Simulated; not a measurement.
# Sb4Ti2F6MnRb2Na, a composed functional: a self-consistent calculation at fixed positions

Program: an electronic-structure code (development build), plane waves with its own PAW datasets. The cell is a stack of two films. It was generated, and needn't be a real material.

## Input

Lengths are in Å, energies in eV and positions fractional. Keys for the starting density, mixing and convergence are left out.

```yaml
crystal:
  lattice:
    - [5.557358, -0.071469, -0.056427]
    - [-2.197015, 5.182332, -0.040583]
    - [-0.096073, -0.116919, 9.590266]
  atoms:
    - { symbol: Sb, position: [0.612038, 0.0383, 0.272861] }
    - { symbol: Sb, position: [0.11917, 0.988015, 0.070782] }
    - { symbol: Sb, position: [0.493869, 0.562512, 0.159996] }
    - { symbol: Sb, position: [0.025767, 0.653349, 0.369046] }
    - { symbol: Ti, position: [0.947936, 0.443384, 0.102515] }
    - { symbol: Ti, position: [0.178985, 0.228634, 0.321982] }
    - { symbol: F, position: [0.772611, 0.564549, 0.555925] }
    - { symbol: F, position: [0.153257, 0.221592, 0.797527] }
    - { symbol: Mn, position: [0.460027, 0.408237, 0.670072] }
    - { symbol: Rb, position: [0.098716, 0.719671, 0.797564] }
    - { symbol: Rb, position: [0.799538, 0.057798, 0.554979] }
    - { symbol: F, position: [0.599118, 0.678597, 0.784615] }
    - { symbol: F, position: [0.573041, 0.235426, 0.791368] }
    - { symbol: F, position: [0.302658, 0.103738, 0.549493] }
    - { symbol: F, position: [0.301295, 0.53793, 0.574785] }
    - { symbol: Na, position: [0.779957, 0.037672, 0.930182] }
kpoints:
  mp_grid: { grid: [4, 4, 2], shift: [0.0, 0.0, 0.5] }
magnetization:
  spin_polarized: false
scf:
  occupations: { method: fermi_dirac }
  lower_state_search: "off"
hamiltonian:
  pseudopotentials: { kind: paw }
  xc: { exchange: r2scan, correlation: pbesol }
basis:
  ecutwfc: 500
```

## Result

- Free energy: -47886.8859 eV per cell, -2992.9304 eV per atom (its zero depends on the PAW datasets)
- Energy extrapolated to zero smearing: -47886.6628 eV per cell
- Valence electrons: 168
- k-points at the start of the run: 16
- Spin: not polarised

Electrons near each atom are the smooth valence density's integral over a sphere (radii in Å: Sb 1.40, Ti 1.40, F 0.96, Mn 1.40, Rb 1.40, Na 1.40). The spheres may overlap, only waves up to 11 Å⁻¹ are summed, and the values aren't ionic charges.

| Atom | Electrons |
|---|---|
| Sb 1 | 13.30 |
| Sb 2 | 13.33 |
| Sb 3 | 13.32 |
| Sb 4 | 13.11 |
| Ti 5 | 10.85 |
| Ti 6 | 10.89 |
| F 7 | 6.78 |
| F 8 | 6.75 |
| Mn 9 | 16.82 |
| Rb 10 | 7.55 |
| Rb 11 | 7.59 |
| F 12 | 6.84 |
| F 13 | 6.81 |
| F 14 | 6.77 |
| F 15 | 6.90 |
| Na 16 | 8.61 |

Long-wave Fourier components of the smooth valence density, as its integral over the cell times exp(-iG·r), in electrons:

| h k l | d, Å | Re | Im |
|---|---|---|---|
| 0 0 1 | 9.587 | -5.38 | -4.93 |
| 0 1 0 | 5.152 | -8.34 | -12.1 |
| 1 0 0 | 5.087 | -1.22 | -6.21 |
| 0 0 2 | 4.793 | -18.5 | -15.3 |
| 1 -1 0 | 4.683 | 18.6 | -3.65 |
| 0 1 -1 | 4.586 | 6.13 | 9.29 |
| 1 0 -1 | 4.547 | 9.91 | 21.0 |
| 0 1 1 | 4.492 | 17.8 | -5.71 |
| 1 0 1 | 4.442 | 6.95 | -9.62 |
| 1 -1 -1 | 4.214 | -5.45 | -9.75 |
| 1 -1 1 | 4.202 | 4.71 | 22.8 |
| 0 1 -2 | 3.553 | 13.1 | -14.3 |
| 1 0 -2 | 3.539 | 28.5 | -14.9 |
| 0 1 2 | 3.467 | 6.68 | 27.3 |

This state isn't known to be the ground state.
